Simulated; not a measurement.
# Nb2La3N6, PBE: a self-consistent calculation at fixed positions

Program: an electronic-structure code (development build), plane waves with its own PAW datasets. The cell is strained, with displaced atoms. It was generated, and needn't be a real material.

## Input

Lengths are in Å, energies in eV and positions fractional. Keys for the starting density, mixing and convergence are left out.

```yaml
crystal:
  lattice:
    - [-0.014944, 4.142018, -0.004184]
    - [4.06393, -0.014944, 0.020955]
    - [1.972606, 2.073896, -10.026486]
  atoms:
    - { symbol: Nb, position: [0.393515, 0.400844, 0.199305], spin: 1.0 }
    - { symbol: Nb, position: [0.591563, 0.601383, 0.798421], spin: 1.0 }
    - { symbol: La, position: [0.989012, 0.995471, 0.000567] }
    - { symbol: La, position: [0.813553, 0.830003, 0.361715] }
    - { symbol: La, position: [0.183938, 0.18624, 0.637612] }
    - { symbol: "N", position: [0.290415, 0.306623, 0.399245] }
    - { symbol: "N", position: [0.694168, 0.697925, 0.603702] }
    - { symbol: "N", position: [0.914959, 0.41146, 0.173603] }
    - { symbol: "N", position: [0.411251, 0.912019, 0.166553] }
    - { symbol: "N", position: [0.078958, 0.584731, 0.833405] }
    - { symbol: "N", position: [0.577754, 0.078126, 0.830336] }
kpoints:
  mp_grid: { grid: [5, 5, 2], shift: [0.0, 0.5, 0.0] }
magnetization:
  spin_polarized: true
scf:
  occupations: { method: gaussian, width: 0.1835 }
hamiltonian:
  pseudopotentials: { kind: paw }
  xc: pbe
basis:
  ecutwfc: 420
```

## Result

- Free energy: -30173.3891 eV per cell, -2743.0354 eV per atom (its zero depends on the PAW datasets)
- Energy extrapolated to zero smearing: -30173.3731 eV per cell
- Valence electrons: 89
- k-points at the start of the run: 26
- Spin: collinear, with every site's spin moment under 0.01 μB

Electrons near each atom are the smooth valence density's integral over a sphere (radii in Å: Nb 1.40, La 1.40, N 1.02). The spheres may overlap, only waves up to 11 Å⁻¹ are summed, and the values aren't ionic charges.

| Atom | Electrons |
|---|---|
| Nb 1 | 11.91 |
| Nb 2 | 11.96 |
| La 3 | 8.26 |
| La 4 | 8.22 |
| La 5 | 8.23 |
| N 6 | 4.81 |
| N 7 | 4.84 |
| N 8 | 4.91 |
| N 9 | 4.93 |
| N 10 | 4.90 |
| N 11 | 4.93 |

Long-wave Fourier components of the smooth valence density, as its integral over the cell times exp(-iG·r), in electrons:

| h k l | d, Å | Re | Im |
|---|---|---|---|
| 0 0 1 | 10.034 | 6.24 | 0.01 |
| 0 0 2 | 5.017 | -18.1 | -0.21 |
| 1 0 1 | 4.058 | -5.44 | -0.77 |
| 1 0 0 | 4.055 | -5.75 | -0.44 |
| 0 1 0 | 3.991 | -5.47 | 0.17 |
| 0 1 1 | 3.975 | -5.68 | 0.35 |
| 1 0 2 | 3.525 | 6.50 | 0.72 |
| 1 0 -1 | 3.518 | 6.45 | 0.88 |
| 0 1 -1 | 3.489 | 6.95 | 0.60 |
| 0 1 2 | 3.457 | 6.57 | 0.38 |
| 0 0 3 | 3.345 | -11.6 | -0.06 |
| 1 -1 0 | 2.911 | 17.6 | 1.68 |
| 1 1 1 | 2.890 | 17.5 | 0.25 |
| 1 0 3 | 2.885 | 15.8 | 1.72 |

This state isn't known to be the ground state.
